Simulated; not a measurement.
# Ga3Hf8, r2SCAN: a self-consistent calculation at fixed positions

Program: an electronic-structure code (development build), plane waves with its own PAW datasets. The cell is a crystal's, with a point defect. It was generated, and needn't be a real material.

## Input

Lengths are in Å, energies in eV and positions fractional. Keys for the starting density, mixing and convergence are left out.

```yaml
crystal:
  lattice:
    - [-6.873338, -0.008595, 5.317667]
    - [3.415674, -3.255335, 2.637732]
    - [3.461316, 3.338026, 2.68455]
  atoms:
    - { symbol: Ga, position: [0.132182, 0.13179, 0.116793] }
    - { symbol: Ga, position: [0.361726, 0.382701, 0.361135] }
    - { symbol: Ga, position: [0.873657, 0.845253, 0.891779] }
    - { symbol: Hf, position: [0.415067, 0.909217, 0.261996] }
    - { symbol: Hf, position: [0.91189, 0.428171, 0.753902] }
    - { symbol: Hf, position: [0.322052, 0.501129, 0.826774] }
    - { symbol: Hf, position: [0.827787, 0.008975, 0.309214] }
    - { symbol: Hf, position: [0.081323, 0.58301, 0.267835] }
    - { symbol: Hf, position: [0.585257, 0.096456, 0.752931] }
    - { symbol: Hf, position: [0.175019, 0.004904, 0.650811] }
    - { symbol: Hf, position: [0.661077, 0.491675, 0.163138] }
kpoints:
  mp_grid: { grid: [2, 4, 4], shift: [0.5, 0.0, 0.0] }
magnetization:
  spin_polarized: false
scf:
  occupations: { method: fermi_dirac }
  lower_state_search: "off"
hamiltonian:
  pseudopotentials: { kind: paw }
  xc: r2scan
basis:
  ecutwfc: 500
```

## Result

- Free energy: -137237.1473 eV per cell, -12476.1043 eV per atom (its zero depends on the PAW datasets)
- Energy extrapolated to zero smearing: -137236.9895 eV per cell
- Valence electrons: 247
- k-points at the start of the run: 16
- Spin: not polarised

Electrons near each atom are the smooth valence density's integral over a sphere (radii in Å: Ga 1.40, Hf 1.40). The spheres may overlap, only waves up to 11 Å⁻¹ are summed, and the values aren't ionic charges.

| Atom | Electrons |
|---|---|
| Ga 1 | 12.54 |
| Ga 2 | 12.57 |
| Ga 3 | 12.43 |
| Hf 4 | 23.83 |
| Hf 5 | 23.85 |
| Hf 6 | 23.88 |
| Hf 7 | 23.79 |
| Hf 8 | 23.89 |
| Hf 9 | 23.77 |
| Hf 10 | 23.87 |
| Hf 11 | 23.83 |

Long-wave Fourier components of the smooth valence density, as its integral over the cell times exp(-iG·r), in electrons:

| h k l | d, Å | Re | Im |
|---|---|---|---|
| 1 0 0 | 8.412 | 8.00 | -10.3 |
| 0 0 1 | 5.239 | 7.60 | -11.0 |
| 0 1 0 | 5.142 | 3.33 | -8.84 |
| 1 0 -1 | 4.791 | -10.0 | 7.98 |
| 1 -1 0 | 4.726 | -14.4 | -2.45 |
| 1 -1 -1 | 4.210 | 6.09 | 9.89 |
| 0 1 1 | 4.208 | 0.03 | 4.21 |
| 2 0 0 | 4.206 | -8.61 | 9.50 |
| 1 0 1 | 4.169 | 1.30 | 17.1 |
| 1 1 0 | 4.112 | -2.42 | 11.7 |
| 2 0 -1 | 3.558 | 5.35 | -1.73 |
| 2 -1 0 | 3.536 | 10.2 | -10.7 |
| 2 -1 -1 | 3.437 | -41.2 | -3.57 |
| 1 1 1 | 3.434 | -5.66 | -7.47 |

This state isn't known to be the ground state.
